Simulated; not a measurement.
# C3H7Cl, a composed functional: a self-consistent calculation at fixed positions

Program: an electronic-structure code (development build), plane waves with its own PAW datasets. The system is an isolated atom, molecule or cluster in a periodic box.

## Input

Lengths are in Å, energies in eV and positions fractional. Keys for the starting density, mixing and convergence are left out.

```yaml
crystal:
  lattice:
    - [9.998104, 0.0, 0.0]
    - [0.0, 9.822787, 0.0]
    - [0.0, 0.0, 10.999805]
  atoms:
    - { symbol: C, position: [0.514886809, 0.546453338, 0.413094901] }
    - { symbol: C, position: [0.552561974, 0.457148864, 0.515268491] }
    - { symbol: C, position: [0.433316731, 0.43738222, 0.606107277] }
    - { symbol: H, position: [0.432618663, 0.501927663, 0.363015735] }
    - { symbol: Cl, position: [0.648620229, 0.578212127, 0.319381255] }
    - { symbol: H, position: [0.477405765, 0.642348809, 0.451841316] }
    - { symbol: H, position: [0.633251402, 0.499578363, 0.562032655] }
    - { symbol: H, position: [0.578328326, 0.357651191, 0.48461641] }
    - { symbol: H, position: [0.351379771, 0.39630517, 0.56070407] }
    - { symbol: H, position: [0.460383378, 0.378988298, 0.680618745] }
    - { symbol: H, position: [0.411751604, 0.539942603, 0.639315508] }
kpoints:
  mp_grid: { grid: [1, 1, 1], shift: [0.0, 0.0, 0.0] }
magnetization:
  spin_polarized: false
scf:
  occupations: { method: fermi_dirac }
  lower_state_search: "off"
hamiltonian:
  pseudopotentials: { kind: paw }
  xc: { exchange: { slater: 0.44, rpw86: 0.56 }, correlation: pbe }
basis:
  ecutwfc: 420
```

## Result

- Free energy: -1916.8516 eV per cell, -174.2592 eV per atom (its zero depends on the PAW datasets)
- Energy extrapolated to zero smearing: -1916.8516 eV per cell
- Valence electrons: 26
- k-points at the start of the run: 1
- Spin: not polarised

Electrons near each atom are the smooth valence density's integral over a sphere (radii in Å: C 1.06, H 0.66, Cl 1.28). The spheres may overlap, only waves up to 11 Å⁻¹ are summed, and the values aren't ionic charges.

| Atom | Electrons |
|---|---|
| C 1 | 4.67 |
| C 2 | 4.77 |
| C 3 | 4.69 |
| H 4 | 0.88 |
| Cl 5 | 6.41 |
| H 6 | 0.86 |
| H 7 | 0.94 |
| H 8 | 0.91 |
| H 9 | 0.93 |
| H 10 | 0.94 |
| H 11 | 0.87 |

Long-wave Fourier components of the smooth valence density, as its integral over the cell times exp(-iG·r), in electrons:

| h k l | d, Å | Re | Im |
|---|---|---|---|
| 0 0 1 | 11.000 | -18.2 | -4.12 |
| 1 0 0 | 9.998 | -20.4 | 4.56 |
| 0 1 0 | 9.823 | -22.1 | 0.76 |
| 1 0 1 | 7.399 | 20.8 | -0.06 |
| 1 0 -1 | 7.399 | 8.91 | -4.07 |
| 0 1 1 | 7.327 | 20.5 | 3.99 |
| 0 1 -1 | 7.327 | 10.6 | -2.77 |
| 1 1 0 | 7.007 | 14.6 | -3.71 |
| 1 -1 0 | 7.007 | 20.1 | -3.87 |
| 1 1 1 | 5.910 | -20.1 | 0.86 |
| 1 1 -1 | 5.910 | -3.22 | 1.25 |
| 1 -1 1 | 5.910 | -15.2 | -0.69 |
| 1 -1 -1 | 5.910 | -12.6 | 5.63 |
| 0 0 2 | 5.500 | 3.98 | 2.13 |

This state isn't known to be the ground state.
